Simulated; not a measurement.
# HgAg2Ca2, r2SCAN: a self-consistent calculation at fixed positions

Program: an electronic-structure code (development build), plane waves with its own PAW datasets. The cell is a crystal's, with a point defect. It was generated, and needn't be a real material.

## Input

Lengths are in Å, energies in eV and positions fractional. Keys for the starting density, mixing and convergence are left out.

```yaml
crystal:
  lattice:
    - [4.543176, 0.033797, 0.009889]
    - [-2.242319, 3.91231, -0.021246]
    - [0.016504, -0.031413, 7.585963]
  atoms:
    - { symbol: Hg, position: [0.30917, 0.672277, 0.231895] }
    - { symbol: Ag, position: [0.320338, 0.652171, 0.739462] }
    - { symbol: Ag, position: [0.668279, 0.355658, 0.265231] }
    - { symbol: Ca, position: [0.035999, 0.012235, 0.003748] }
    - { symbol: Ca, position: [0.965746, 0.977302, 0.498765] }
kpoints:
  mp_grid: { grid: [5, 5, 3], shift: [0.5, 0.0, 0.0] }
magnetization:
  spin_polarized: false
scf:
  occupations: { method: gaussian, width: 0.1294 }
  lower_state_search: "off"
hamiltonian:
  pseudopotentials: { kind: paw }
  xc: r2scan
basis:
  ecutwfc: 500
```

## Result

- Free energy: -32679.8609 eV per cell, -6535.9722 eV per atom (its zero depends on the PAW datasets)
- Energy extrapolated to zero smearing: -32679.8439 eV per cell
- Valence electrons: 78
- k-points at the start of the run: 38
- Spin: not polarised

Electrons near each atom are the smooth valence density's integral over a sphere (radii in Å: Hg 1.40, Ag 1.40, Ca 1.40). The spheres may overlap, only waves up to 11 Å⁻¹ are summed, and the values aren't ionic charges.

| Atom | Electrons |
|---|---|
| Hg 1 | 18.82 |
| Ag 2 | 18.00 |
| Ag 3 | 18.28 |
| Ca 4 | 8.37 |
| Ca 5 | 8.36 |

Long-wave Fourier components of the smooth valence density, as its integral over the cell times exp(-iG·r), in electrons:

| h k l | d, Å | Re | Im |
|---|---|---|---|
| 0 0 1 | 7.586 | -0.78 | -18.6 |
| 1 0 0 | 3.958 | -5.99 | -14.6 |
| 0 1 0 | 3.929 | -11.4 | 14.2 |
| 1 -1 0 | 3.908 | -9.45 | 10.1 |
| 0 0 2 | 3.793 | -30.0 | -2.71 |
| 1 0 -1 | 3.510 | -11.2 | -10.2 |
| 1 0 1 | 3.509 | 12.2 | 1.11 |
| 0 1 -1 | 3.501 | 10.7 | -6.43 |
| 1 -1 1 | 3.485 | -14.5 | 7.54 |
| 0 1 1 | 3.477 | -9.33 | 7.12 |
| 1 -1 -1 | 3.463 | 14.2 | -6.96 |
| 0 1 -2 | 2.740 | 24.0 | -10.5 |
| 1 0 -2 | 2.739 | 30.6 | 10.5 |
| 1 0 2 | 2.738 | 18.9 | 11.1 |

This state isn't known to be the ground state.
